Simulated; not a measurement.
# Ir2Mn6N2Be2Li2P2, r2SCAN: a self-consistent calculation at fixed positions

Program: an electronic-structure code (development build), plane waves with its own PAW datasets. The cell is a stack of two films. It was generated, and needn't be a real material.

## Input

Lengths are in Å, energies in eV and positions fractional. Keys for the starting density, mixing and convergence are left out.

```yaml
crystal:
  lattice:
    - [3.843317, 0.011158, 0.02648]
    - [-0.017138, -5.828244, -0.051537]
    - [0.069717, 0.088341, 10.076411]
  atoms:
    - { symbol: Ir, position: [0.471872, 0.967381, 0.219073] }
    - { symbol: Ir, position: [0.528966, 0.434389, 0.509895] }
    - { symbol: Mn, position: [0.991487, 0.181958, 0.064682] }
    - { symbol: Mn, position: [0.048899, 0.704604, 0.325029] }
    - { symbol: Mn, position: [0.535378, 0.444065, 0.201889] }
    - { symbol: Mn, position: [0.455282, 0.9417, 0.485897] }
    - { symbol: Mn, position: [0.953192, 0.713033, 0.078483] }
    - { symbol: Mn, position: [0.008408, 0.177011, 0.338507] }
    - { symbol: "N", position: [0.993205, 0.449124, 0.189738] }
    - { symbol: "N", position: [0.984131, 0.967139, 0.487127] }
    - { symbol: Be, position: [0.792383, 0.534621, 0.702839] }
    - { symbol: Be, position: [0.191537, 0.494846, 0.887288] }
    - { symbol: Li, position: [0.32304, 0.236711, 0.697956] }
    - { symbol: Li, position: [0.847075, 0.874669, 0.882548] }
    - { symbol: P, position: [0.273857, 0.737586, 0.685869] }
    - { symbol: P, position: [0.735087, 0.319997, 0.885866] }
kpoints:
  mp_grid: { grid: [5, 3, 2], shift: [0.5, 0.0, 0.5] }
magnetization:
  spin_polarized: false
scf:
  occupations: { method: fermi_dirac }
  lower_state_search: "off"
hamiltonian:
  pseudopotentials: { kind: paw }
  xc: r2scan
basis:
  ecutwfc: 500
```

## Result

- Free energy: -50198.2791 eV per cell, -3137.3924 eV per atom (its zero depends on the PAW datasets)
- Energy extrapolated to zero smearing: -50197.9569 eV per cell
- Valence electrons: 154
- k-points at the start of the run: 15
- Spin: not polarised

Electrons near each atom are the smooth valence density's integral over a sphere (radii in Å: Ir 1.40, Mn 1.40, N 1.02, Be 1.31, Li 1.40, P 1.39). The spheres may overlap, only waves up to 11 Å⁻¹ are summed, and the values aren't ionic charges.

| Atom | Electrons |
|---|---|
| Ir 1 | 15.91 |
| Ir 2 | 15.75 |
| Mn 3 | 14.70 |
| Mn 4 | 14.65 |
| Mn 5 | 15.05 |
| Mn 6 | 14.98 |
| Mn 7 | 14.66 |
| Mn 8 | 14.75 |
| N 9 | 5.15 |
| N 10 | 4.85 |
| Be 11 | 2.18 |
| Be 12 | 2.06 |
| Li 13 | 2.99 |
| Li 14 | 2.89 |
| P 15 | 4.54 |
| P 16 | 4.79 |

Long-wave Fourier components of the smooth valence density, as its integral over the cell times exp(-iG·r), in electrons:

| h k l | d, Å | Re | Im |
|---|---|---|---|
| 0 0 1 | 10.075 | -10.7 | -57.8 |
| 0 1 0 | 5.827 | 2.86 | -1.58 |
| 0 1 -1 | 5.083 | -5.84 | 2.30 |
| 0 0 2 | 5.037 | 2.55 | -10.2 |
| 0 1 1 | 5.006 | -5.06 | -6.70 |
| 0 1 -2 | 3.844 | 6.42 | -10.5 |
| 1 0 0 | 3.843 | 7.29 | -0.21 |
| 0 1 2 | 3.778 | 6.54 | 7.43 |
| 1 0 1 | 3.607 | 24.3 | -0.61 |
| 1 0 -1 | 3.574 | 25.6 | 21.2 |
| 0 0 3 | 3.358 | -14.7 | -3.09 |
| 1 -1 0 | 3.217 | -0.04 | -11.7 |
| 1 1 0 | 3.200 | 8.20 | -4.36 |
| 1 -1 1 | 3.083 | -1.68 | 7.66 |

This state isn't known to be the ground state.
